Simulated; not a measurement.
# Tm2Al6, PBE: a self-consistent calculation at fixed positions

Program: an electronic-structure code (development build), plane waves with its own PAW datasets. The cell is disordered. It was generated, and needn't be a real material.

## Input

Lengths are in Å, energies in eV and positions fractional. Keys for the starting density, mixing and convergence are left out.

```yaml
crystal:
  lattice:
    - [4.953948, 0.48736, 0.720173]
    - [0.056607, 5.050696, 0.098953]
    - [-0.580595, 0.336208, 5.380414]
  atoms:
    - { symbol: Tm, position: [0.16052, 0.641473, 0.701101] }
    - { symbol: Tm, position: [0.443464, 0.051194, 0.990945] }
    - { symbol: Al, position: [0.680679, 0.499606, 0.400937] }
    - { symbol: Al, position: [0.908357, 0.320919, 0.053379] }
    - { symbol: Al, position: [0.547419, 0.945103, 0.488931] }
    - { symbol: Al, position: [0.885441, 0.149257, 0.664474] }
    - { symbol: Al, position: [0.26425, 0.514955, 0.214502] }
    - { symbol: Al, position: [0.959609, 0.895963, 0.266458] }
kpoints:
  mp_grid: { grid: [4, 4, 4], shift: [0.5, 0.0, 0.0] }
magnetization:
  spin_polarized: false
scf:
  occupations: { method: fermi_dirac }
  lower_state_search: "off"
hamiltonian:
  pseudopotentials: { kind: paw }
  xc: pbe
basis:
  ecutwfc: 420
```

## Result

- Free energy: -29043.8708 eV per cell, -3630.4839 eV per atom (its zero depends on the PAW datasets)
- Energy extrapolated to zero smearing: -29043.5505 eV per cell
- Valence electrons: 64
- k-points at the start of the run: 32
- Spin: not polarised

Electrons near each atom are the smooth valence density's integral over a sphere (radii in Å: Tm 1.40, Al 1.40). The spheres may overlap, only waves up to 11 Å⁻¹ are summed, and the values aren't ionic charges.

| Atom | Electrons |
|---|---|
| Tm 1 | 21.20 |
| Tm 2 | 21.17 |
| Al 3 | 2.63 |
| Al 4 | 2.68 |
| Al 5 | 2.56 |
| Al 6 | 2.59 |
| Al 7 | 2.57 |
| Al 8 | 2.66 |

Long-wave Fourier components of the smooth valence density, as the integral over the cell of the density times exp(-iG·r), in electrons:

| h k l | d, Å | Re | Im |
|---|---|---|---|
| 0 0 1 | 5.402 | 11.5 | 16.3 |
| 0 1 0 | 5.006 | 6.11 | 7.88 |
| 1 0 0 | 4.996 | -5.99 | -20.5 |
| 0 1 1 | 3.819 | 7.36 | -19.1 |
| 1 1 0 | 3.744 | -10.6 | 15.7 |
| 1 0 1 | 3.732 | -3.70 | 4.97 |
| 1 0 -1 | 3.607 | -31.2 | -10.4 |
| 0 1 -1 | 3.540 | 29.9 | -2.25 |
| 1 -1 0 | 3.360 | -30.1 | -6.92 |
| 1 1 1 | 3.203 | -31.7 | -1.25 |
| 1 1 -1 | 2.965 | -3.59 | -8.77 |
| 1 -1 -1 | 2.890 | -6.07 | 5.73 |
| 1 -1 1 | 2.818 | -8.82 | -25.3 |
| 0 0 2 | 2.701 | 2.57 | -7.09 |

This state isn't known to be the ground state. Spin polarisation was switched off, and a magnetic state may lie much lower.
